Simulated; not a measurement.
# TeNi2O6, r2SCAN +U: a self-consistent calculation at fixed positions

Program: an electronic-structure code (development build), plane waves with its own PAW datasets. The cell is a crystal's, with a point defect. It was generated, and needn't be a real material.

## Input

Lengths are in Å, energies in eV and positions fractional. Keys for the starting density, mixing and convergence are left out.

```yaml
crystal:
  lattice:
    - [2.508024, 4.549969, -0.003327]
    - [-2.436104, 4.508446, -0.071105]
    - [-2.399194, 1.450369, 4.721093]
  atoms:
    - { symbol: Te, position: [0.684483, 0.620927, 0.088078] }
    - { symbol: Ni, position: [0.522326, 0.031029, 0.515736], spin: 2.0 }
    - { symbol: Ni, position: [0.199775, 0.56085, 0.594686], spin: -2.0 }
    - { symbol: O, position: [0.896984, 0.503987, 0.847144] }
    - { symbol: O, position: [0.650071, 0.987385, 0.86749] }
    - { symbol: O, position: [0.231537, 0.781729, 0.819081] }
    - { symbol: O, position: [0.439956, 0.700227, 0.328016] }
    - { symbol: O, position: [0.850325, 0.108136, 0.360008] }
    - { symbol: O, position: [0.123517, 0.469061, 0.341629] }
kpoints:
  mp_grid: { grid: [4, 5, 4], shift: [0.0, 0.0, 0.0] }
magnetization:
  spin_polarized: true
scf:
  occupations: { method: fermi_dirac }
hamiltonian:
  pseudopotentials: { kind: paw }
  xc: r2scan
  hubbard: { projectors: atomic, sites: [{ species: Ni, l: d, u_eff: 6.82 }] }
total_charge: -1
basis:
  ecutwfc: 500
```

## Result

- Free energy: -22072.7862 eV per cell, -2452.5318 eV per atom (its zero depends on the PAW datasets)
- Energy extrapolated to zero smearing: -22072.7715 eV per cell
- Valence electrons: 89
- k-points at the start of the run: 42
- Spin: collinear
- Total spin moment of the cell: about -1.0 μB

Electrons near each atom are the smooth valence density's integral over a sphere (radii in Å: Te 1.40, Ni 1.38, O 0.95). The spheres may overlap, only waves up to 11 Å⁻¹ are summed, and the values aren't ionic charges. The spin moments are the program's own, from other spheres that don't overlap.

| Atom | Electrons | Spin moment, μB |
|---|---|---|
| Te 1 | 15.89 | 0.00 |
| Ni 2 | 17.77 | 1.64 |
| Ni 3 | 17.96 | -1.65 |
| O 4 | 5.89 | 0.00 |
| O 5 | 6.07 | 0.01 |
| O 6 | 5.44 | -0.70 |
| O 7 | 5.81 | -0.02 |
| O 8 | 5.73 | -0.06 |
| O 9 | 5.81 | -0.11 |

Long-wave Fourier components of the smooth valence density, as its integral over the cell times exp(-iG·r), in electrons:

| h k l | d, Å | Re | Im |
|---|---|---|---|
| 0 0 1 | 4.766 | -18.1 | 3.74 |
| 1 1 0 | 4.338 | -15.7 | 10.0 |
| 1 0 0 | 4.197 | -11.0 | -0.82 |
| 0 1 1 | 4.090 | -10.8 | 8.62 |
| 1 1 1 | 3.797 | -9.09 | -28.6 |
| 0 1 0 | 3.742 | -8.57 | 15.9 |
| 1 0 -1 | 3.702 | -4.13 | 16.5 |
| 1 1 -1 | 2.829 | 17.0 | -18.8 |
| 1 0 1 | 2.788 | 14.1 | 20.5 |
| 0 1 2 | 2.710 | 13.1 | 10.9 |
| 2 1 0 | 2.596 | 26.3 | -4.17 |
| 1 2 1 | 2.557 | 16.8 | -3.09 |
| 1 -1 -1 | 2.471 | 18.4 | -0.97 |
| 0 1 -1 | 2.417 | -3.14 | 5.09 |

This state isn't known to be the ground state.
